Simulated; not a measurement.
# As2K6, LDA with spin-orbit coupling: a self-consistent calculation at fixed positions

Program: an electronic-structure code (development build), plane waves with its own PAW datasets. The cell is strained, with displaced atoms. It was generated, and needn't be a real material.

## Input

Lengths are in Å, energies in eV and positions fractional. Keys for the starting density, mixing and convergence are left out.

```yaml
crystal:
  lattice:
    - [6.009719, 0.094249, -0.133971]
    - [-2.923237, 5.192111, 0.180526]
    - [-0.236848, 0.231781, 10.253937]
  atoms:
    - { symbol: As, position: [0.331396, 0.644886, 0.2473] }
    - { symbol: As, position: [0.662779, 0.301624, 0.76147] }
    - { symbol: K, position: [0.945658, 0.986253, 0.256817] }
    - { symbol: K, position: [0.975838, 0.019365, 0.753921] }
    - { symbol: K, position: [0.31498, 0.679724, 0.571976] }
    - { symbol: K, position: [0.633851, 0.340483, 0.08358] }
    - { symbol: K, position: [0.348497, 0.666481, 0.917625] }
    - { symbol: K, position: [0.688945, 0.334856, 0.408784] }
kpoints:
  mp_grid: { grid: [4, 4, 2], shift: [0.5, 0.5, 0.5] }
magnetization:
  noncollinear: true
  spin_orbit: true
scf:
  occupations: { method: fermi_dirac }
hamiltonian:
  pseudopotentials: { kind: paw_fr }
  xc: lda
basis:
  ecutwfc: 420
```

## Result

- Free energy: -18527.6026 eV per cell, -2315.9503 eV per atom (its zero depends on the PAW datasets)
- Energy extrapolated to zero smearing: -18527.5942 eV per cell
- Valence electrons: 84
- k-points at the start of the run: 16
- Spin: spinor wavefunctions, with every site's spin moment under 0.01 μB

Electrons near each atom are the smooth valence density's integral over a sphere (radii in Å: As 1.40, K 1.40). The spheres may overlap, only waves up to 11 Å⁻¹ are summed, and the values aren't ionic charges.

| Atom | Electrons |
|---|---|
| As 1 | 13.84 |
| As 2 | 13.83 |
| K 3 | 7.84 |
| K 4 | 7.85 |
| K 5 | 7.82 |
| K 6 | 7.83 |
| K 7 | 7.83 |
| K 8 | 7.82 |

Long-wave Fourier components of the smooth valence density, as its integral over the cell times exp(-iG·r), in electrons:

| h k l | d, Å | Re | Im |
|---|---|---|---|
| 0 0 1 | 10.238 | 1.12 | -0.95 |
| 1 0 0 | 5.282 | -14.2 | 2.74 |
| 0 1 0 | 5.233 | -12.4 | -1.89 |
| 1 -1 0 | 5.135 | -13.8 | 5.05 |
| 0 0 2 | 5.119 | -26.1 | 3.22 |
| 0 1 1 | 4.748 | 11.0 | 3.33 |
| 1 0 -1 | 4.729 | 6.09 | -0.04 |
| 1 -1 -1 | 4.708 | -7.43 | 2.59 |
| 1 0 1 | 4.660 | -12.9 | 0.87 |
| 0 1 -1 | 4.577 | -13.1 | -5.65 |
| 1 -1 1 | 4.480 | 12.5 | -4.25 |
| 0 1 2 | 3.745 | -5.17 | 3.21 |
| 1 -1 -2 | 3.743 | -5.32 | -3.15 |
| 1 0 -2 | 3.710 | -2.83 | -4.32 |

This state isn't known to be the ground state.
